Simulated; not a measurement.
# GdO2K, revPBE: a self-consistent calculation at fixed positions

Program: an electronic-structure code (development build), plane waves with its own PAW datasets. The cell is a known structure type with other elements put in, then strained and with its atoms displaced. It was generated, and needn't be a real material.

## Input

Lengths are in Å, energies in eV and positions fractional. Keys for the starting density, mixing and convergence are left out.

```yaml
crystal:
  lattice:
    - [3.529043, 0.004442, 0.023167]
    - [-1.760675, 3.054895, -0.027727]
    - [-1.720623, 0.982527, 6.365657]
  atoms:
    - { symbol: Gd, position: [0.532965, 0.535275, 0.47926] }
    - { symbol: O, position: [0.223424, 0.766871, 0.6637] }
    - { symbol: O, position: [0.778704, 0.167607, 0.34655] }
    - { symbol: K, position: [0.030265, 0.957745, 0.984175] }
kpoints:
  mp_grid: { grid: [6, 6, 3], shift: [0.0, 0.0, 0.0] }
magnetization:
  spin_polarized: false
scf:
  occupations: { method: tetrahedron }
  lower_state_search: "off"
hamiltonian:
  pseudopotentials: { kind: paw }
  xc: revpbe
basis:
  ecutwfc: 420
```

## Result

- Free energy: -12015.3040 eV per cell, -3003.8260 eV per atom (its zero depends on the PAW datasets)
- Valence electrons: 39
- k-points at the start of the run: 56
- Spin: not polarised

Electrons near each atom are the smooth valence density's integral over a sphere (radii in Å: Gd 1.40, O 0.95, K 1.40). The spheres may overlap, only waves up to 11 Å⁻¹ are summed, and the values aren't ionic charges.

| Atom | Electrons |
|---|---|
| Gd 1 | 16.23 |
| O 2 | 5.64 |
| O 3 | 5.74 |
| K 4 | 7.87 |

Long-wave Fourier components of the smooth valence density, as the integral over the cell of the density times exp(-iG·r), in electrons:

| h k l | d, Å | Re | Im |
|---|---|---|---|
| 0 0 1 | 6.382 | -14.2 | -1.01 |
| 0 0 2 | 3.191 | 11.9 | 4.19 |
| 1 0 0 | 3.024 | -3.77 | 1.19 |
| 0 1 0 | 3.024 | -2.63 | 4.24 |
| 1 -1 -1 | 3.007 | -5.37 | -1.59 |
| 1 -1 0 | 2.923 | 6.95 | -0.35 |
| 1 0 -1 | 2.909 | 6.15 | -5.01 |
| 0 1 1 | 2.903 | 6.28 | -0.68 |
| 0 1 -1 | 2.589 | 18.0 | -1.19 |
| 1 0 1 | 2.585 | 19.6 | -1.33 |
| 1 -1 -2 | 2.554 | 18.6 | -5.78 |
| 1 -1 1 | 2.407 | 1.70 | -4.22 |
| 1 0 -2 | 2.383 | 2.31 | 2.67 |
| 0 1 2 | 2.377 | 0.58 | 2.18 |

This state isn't known to be the ground state. Spin polarisation was switched off, and a magnetic state may lie much lower.
